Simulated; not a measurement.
# KPd2As2, PBE: a self-consistent calculation at fixed positions

Program: an electronic-structure code (development build), plane waves with its own PAW datasets. The cell is a known structure type with other elements put in, at an estimated volume. It was generated, and needn't be a real material.

## Input

Lengths are in Å, energies in eV and positions fractional. Keys for the starting density, mixing and convergence are left out.

```yaml
crystal:
  lattice:
    - [0.0, 4.034792, 0.0]
    - [4.034792, 0.0, 0.0]
    - [2.017396, 2.017396, -6.745084]
  atoms:
    - { symbol: K, position: [0.0, 0.0, 0.0] }
    - { symbol: Pd, position: [0.75, 0.25, 0.5] }
    - { symbol: Pd, position: [0.25, 0.75, 0.5] }
    - { symbol: As, position: [0.36, 0.36, 0.28] }
    - { symbol: As, position: [0.64, 0.64, 0.72] }
kpoints:
  mp_grid: { grid: [5, 5, 3], shift: [0.0, 0.0, 0.5] }
magnetization:
  spin_polarized: false
scf:
  occupations: { method: fermi_dirac }
  lower_state_search: "off"
hamiltonian:
  pseudopotentials: { kind: paw }
  xc: pbe
basis:
  ecutwfc: 420
```

## Result

- Free energy: -25197.6940 eV per cell, -5039.5388 eV per atom (its zero depends on the PAW datasets)
- Energy extrapolated to zero smearing: -25197.6278 eV per cell
- Valence electrons: 75
- k-points at the start of the run: 24
- Spin: not polarised

Electrons near each atom are the smooth valence density's integral over a sphere (radii in Å: K 1.40, Pd 1.40, As 1.40). The spheres may overlap, only waves up to 11 Å⁻¹ are summed, and the values aren't ionic charges.

| Atom | Electrons |
|---|---|
| K 1 | 7.84 |
| Pd 2 | 17.45 |
| Pd 3 | 17.45 |
| As 4 | 14.15 |
| As 5 | 14.15 |

Long-wave Fourier components of the smooth valence density, as the integral over the cell of the density times exp(-iG·r), in electrons:

| h k l | d, Å | Re | Im |
|---|---|---|---|
| 0 0 1 | 6.745 | -30.2 | 0.00 |
| 0 1 0 | 3.866 | -8.65 | 0.00 |
| 0 1 1 | 3.866 | -8.65 | 0.00 |
| 1 0 0 | 3.866 | -8.65 | 0.00 |
| 1 0 1 | 3.866 | -8.65 | 0.00 |
| 0 0 2 | 3.373 | 10.7 | 0.00 |
| 0 1 2 | 3.003 | 22.5 | 0.00 |
| 0 1 -1 | 3.003 | 22.5 | 0.00 |
| 1 0 2 | 3.003 | 22.5 | 0.00 |
| 1 0 -1 | 3.003 | 22.5 | 0.00 |
| 1 1 1 | 2.853 | 1.92 | 0.00 |
| 1 -1 0 | 2.853 | 1.92 | 0.00 |
| 1 1 0 | 2.628 | 21.7 | 0.00 |
| 1 1 2 | 2.628 | 21.7 | 0.00 |

This state isn't known to be the ground state.
